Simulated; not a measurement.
# K2Cu2S8Ho4, PBE: a self-consistent calculation at fixed positions

Program: an electronic-structure code (development build), plane waves with its own PAW datasets. The cell is disordered. It was generated, and needn't be a real material.

## Input

Lengths are in Å, energies in eV and positions fractional. Keys for the starting density, mixing and convergence are left out.

```yaml
crystal:
  lattice:
    - [6.421707, 0.081653, -1.244709]
    - [-0.091364, 7.279246, -0.989998]
    - [1.694118, 0.706646, 7.720841]
  atoms:
    - { symbol: K, position: [0.029991, 0.760409, 0.410677] }
    - { symbol: K, position: [0.932929, 0.187392, 0.236703] }
    - { symbol: Cu, position: [0.472646, 0.903873, 0.718683] }
    - { symbol: Cu, position: [0.77676, 0.482911, 0.002039] }
    - { symbol: S, position: [0.474702, 0.261593, 0.177341] }
    - { symbol: S, position: [0.570621, 0.180852, 0.894989] }
    - { symbol: S, position: [0.120845, 0.231254, 0.902604] }
    - { symbol: S, position: [0.248387, 0.413064, 0.375677] }
    - { symbol: Ho, position: [0.051679, 0.847719, 0.951594] }
    - { symbol: Ho, position: [0.553293, 0.859276, 0.095453] }
    - { symbol: Ho, position: [0.380433, 0.525687, 0.821075] }
    - { symbol: Ho, position: [0.568497, 0.23691, 0.532964] }
    - { symbol: S, position: [0.588237, 0.642531, 0.390311] }
    - { symbol: S, position: [0.129728, 0.511369, 0.117697] }
    - { symbol: S, position: [0.980022, 0.368989, 0.668597] }
    - { symbol: S, position: [0.841948, 0.994196, 0.681154] }
kpoints:
  mp_grid: { grid: [3, 3, 3], shift: [0.0, 0.0, 0.5] }
magnetization:
  spin_polarized: false
scf:
  occupations: { method: fermi_dirac }
  lower_state_search: "off"
hamiltonian:
  pseudopotentials: { kind: paw }
  xc: pbe
basis:
  ecutwfc: 420
```

## Result

- Free energy: -68814.4011 eV per cell, -4300.9001 eV per atom (its zero depends on the PAW datasets)
- Energy extrapolated to zero smearing: -68812.9942 eV per cell
- Valence electrons: 188
- k-points at the start of the run: 14
- Spin: not polarised

Electrons near each atom are the smooth valence density's integral over a sphere (radii in Å: K 1.40, Cu 1.40, S 1.32, Ho 1.40). The spheres may overlap, only waves up to 11 Å⁻¹ are summed, and the values aren't ionic charges.

| Atom | Electrons |
|---|---|
| K 1 | 7.91 |
| K 2 | 7.95 |
| Cu 3 | 18.28 |
| Cu 4 | 18.22 |
| S 5 | 5.29 |
| S 6 | 5.31 |
| S 7 | 5.23 |
| S 8 | 5.31 |
| Ho 9 | 18.96 |
| Ho 10 | 18.93 |
| Ho 11 | 18.96 |
| Ho 12 | 18.94 |
| S 13 | 5.12 |
| S 14 | 5.35 |
| S 15 | 5.12 |
| S 16 | 5.26 |

Long-wave Fourier components of the smooth valence density, as the integral over the cell of the density times exp(-iG·r), in electrons:

| h k l | d, Å | Re | Im |
|---|---|---|---|
| 0 0 1 | 7.925 | 34.4 | 22.0 |
| 0 1 0 | 7.337 | -2.75 | 6.44 |
| 1 0 0 | 6.537 | -29.5 | 8.25 |
| 0 1 -1 | 5.512 | -3.76 | 21.2 |
| 0 1 1 | 5.264 | -10.2 | 28.5 |
| 1 0 1 | 5.111 | 24.1 | -15.6 |
| 1 0 -1 | 4.978 | 0.92 | 18.7 |
| 1 1 0 | 4.947 | 5.02 | 8.26 |
| 1 -1 0 | 4.817 | -16.5 | -0.44 |
| 1 1 -1 | 4.218 | 3.79 | -33.3 |
| 1 -1 1 | 4.211 | 2.52 | -5.22 |
| 1 1 1 | 4.176 | -5.15 | -13.4 |
| 1 -1 -1 | 4.027 | 8.11 | 5.45 |
| 0 0 2 | 3.962 | 17.9 | 0.25 |

This state isn't known to be the ground state. Spin polarisation was switched off, and a magnetic state may lie much lower.
